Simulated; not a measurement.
# Co2Se2, PBE0: a self-consistent calculation at fixed positions

Program: an electronic-structure code (development build), plane waves with its own PAW datasets. The cell is a known structure type with other elements put in, at an estimated volume. It was generated, and needn't be a real material.

## Input

Lengths are in Å, energies in eV and positions fractional. Keys for the starting density, mixing and convergence are left out.

```yaml
crystal:
  lattice:
    - [2.852257, 0.0, 0.0]
    - [0.0, 3.698734, 0.0]
    - [0.0, 0.0, 6.311769]
  atoms:
    - { symbol: Co, position: [0.0, 0.5, 0.449], spin: 3.0 }
    - { symbol: Co, position: [0.5, 0.0, 0.551], spin: 3.0 }
    - { symbol: Se, position: [0.0, 0.0, 0.223] }
    - { symbol: Se, position: [0.5, 0.5, 0.777] }
kpoints:
  mp_grid: { grid: [6, 5, 3], shift: [0, 0, 0] }
magnetization:
  spin_polarized: true
scf:
  occupations: { method: fermi_dirac }
hamiltonian:
  pseudopotentials: { kind: paw }
  xc: pbe0
basis:
  ecutwfc: 420
```

## Result

- Free energy: -21189.5703 eV per cell, -5297.3926 eV per atom (its zero depends on the PAW datasets)
- Energy extrapolated to zero smearing: -21189.5656 eV per cell
- Valence electrons: 66
- k-points at the start of the run: 24
- Spin: collinear
- Total spin moment of the cell: about 4.3 μB

Electrons near each atom are the smooth valence density's integral over a sphere (radii in Å: Co 1.39, Se 1.40). The spheres may overlap, only waves up to 11 Å⁻¹ are summed, and the values aren't ionic charges. The spin moments are the program's own, from other spheres that don't overlap.

| Atom | Electrons | Spin moment, μB |
|---|---|---|
| Co 1 | 17.01 | 2.07 |
| Co 2 | 17.01 | 2.07 |
| Se 3 | 15.18 | 0.04 |
| Se 4 | 15.18 | 0.04 |

Long-wave Fourier components of the smooth valence density, as the integral over the cell of the density times exp(-iG·r), in electrons:

| h k l | d, Å | Re | Im |
|---|---|---|---|
| 0 0 1 | 6.312 | -24.9 | 0.00 |
| 0 1 0 | 3.699 | 0.00 | -0.02 |
| 0 1 1 | 3.191 | 0.00 | -14.0 |
| 0 1 -1 | 3.191 | 0.00 | 14.1 |
| 0 0 2 | 3.156 | -0.40 | 0.00 |
| 1 0 1 | 2.599 | 0.00 | -26.7 |
| 1 0 -1 | 2.599 | 0.00 | 26.7 |
| 0 1 2 | 2.401 | 0.00 | -19.2 |
| 0 1 -2 | 2.401 | 0.00 | 19.2 |
| 1 1 0 | 2.259 | -3.62 | -0.01 |
| 1 -1 0 | 2.259 | -3.62 | -0.01 |
| 1 1 1 | 2.127 | 22.0 | 0.01 |
| 1 1 -1 | 2.127 | 21.9 | 0.00 |
| 1 -1 1 | 2.127 | 21.9 | 0.00 |

This state isn't known to be the ground state.
